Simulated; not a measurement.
# O7In2Ge2, a composed functional: a self-consistent calculation at fixed positions

Program: an electronic-structure code (development build), plane waves with its own PAW datasets. The cell is strained, with displaced atoms. It was generated, and needn't be a real material.

## Input

Lengths are in Å, energies in eV and positions fractional. Keys for the starting density, mixing and convergence are left out.

```yaml
crystal:
  lattice:
    - [-3.314326, 0.013461, 4.407947]
    - [0.947139, -4.890276, -0.075059]
    - [3.238236, 0.106646, 4.350444]
  atoms:
    - { symbol: O, position: [0.01861, 0.998856, 0.011566] }
    - { symbol: O, position: [0.607798, 0.791327, 0.410269] }
    - { symbol: O, position: [0.417786, 0.218987, 0.575295] }
    - { symbol: O, position: [0.90819, 0.270322, 0.393551] }
    - { symbol: O, position: [0.39526, 0.702246, 0.928675] }
    - { symbol: O, position: [0.078627, 0.740653, 0.606789] }
    - { symbol: O, position: [0.595103, 0.281097, 0.090265] }
    - { symbol: In, position: [0.3111, 0.493626, 0.299882] }
    - { symbol: In, position: [0.693439, 0.497807, 0.682596] }
    - { symbol: Ge, position: [0.763259, 0.097198, 0.215688] }
    - { symbol: Ge, position: [0.219952, 0.922651, 0.751933] }
kpoints:
  mp_grid: { grid: [4, 4, 4], shift: [0.5, 0.5, 0.5] }
magnetization:
  spin_polarized: false
scf:
  occupations: { method: fermi_dirac, width: 0.0979 }
  lower_state_search: "off"
hamiltonian:
  pseudopotentials: { kind: paw }
  xc: { exchange: r2scan, correlation: pbe }
basis:
  ecutwfc: 500
```

## Result

- Free energy: -23808.4248 eV per cell, -2164.4023 eV per atom (its zero depends on the PAW datasets)
- Energy extrapolated to zero smearing: -23808.4248 eV per cell
- Valence electrons: 96
- k-points at the start of the run: 32
- Spin: not polarised

Electrons near each atom are the smooth valence density's integral over a sphere (radii in Å: O 0.95, In 1.40, Ge 1.40). The spheres may overlap, only waves up to 11 Å⁻¹ are summed, and the values aren't ionic charges.

| Atom | Electrons |
|---|---|
| O 1 | 6.06 |
| O 2 | 5.83 |
| O 3 | 5.85 |
| O 4 | 5.92 |
| O 5 | 5.74 |
| O 6 | 6.03 |
| O 7 | 5.94 |
| In 8 | 11.41 |
| In 9 | 11.40 |
| Ge 10 | 16.09 |
| Ge 11 | 15.99 |

Long-wave Fourier components of the smooth valence density, as its integral over the cell times exp(-iG·r), in electrons:

| h k l | d, Å | Re | Im |
|---|---|---|---|
| 1 0 0 | 5.223 | -7.37 | 0.48 |
| 0 0 1 | 5.163 | -7.86 | -1.59 |
| 0 1 0 | 4.902 | 3.90 | -1.85 |
| 1 0 1 | 4.378 | 15.5 | 1.35 |
| 1 -1 0 | 3.897 | -2.79 | -2.44 |
| 0 1 1 | 3.799 | -7.31 | 0.09 |
| 0 1 -1 | 3.353 | 25.6 | -1.23 |
| 1 1 0 | 3.321 | 27.5 | 0.88 |
| 1 -1 1 | 3.311 | 36.5 | 4.21 |
| 1 0 -1 | 3.225 | -13.2 | -2.16 |
| 1 1 1 | 3.221 | 36.5 | 1.43 |
| 1 -1 -1 | 2.942 | -34.2 | 1.55 |
| 2 0 1 | 2.671 | 12.3 | 0.44 |
| 1 0 2 | 2.647 | 8.17 | 0.25 |

This state isn't known to be the ground state.
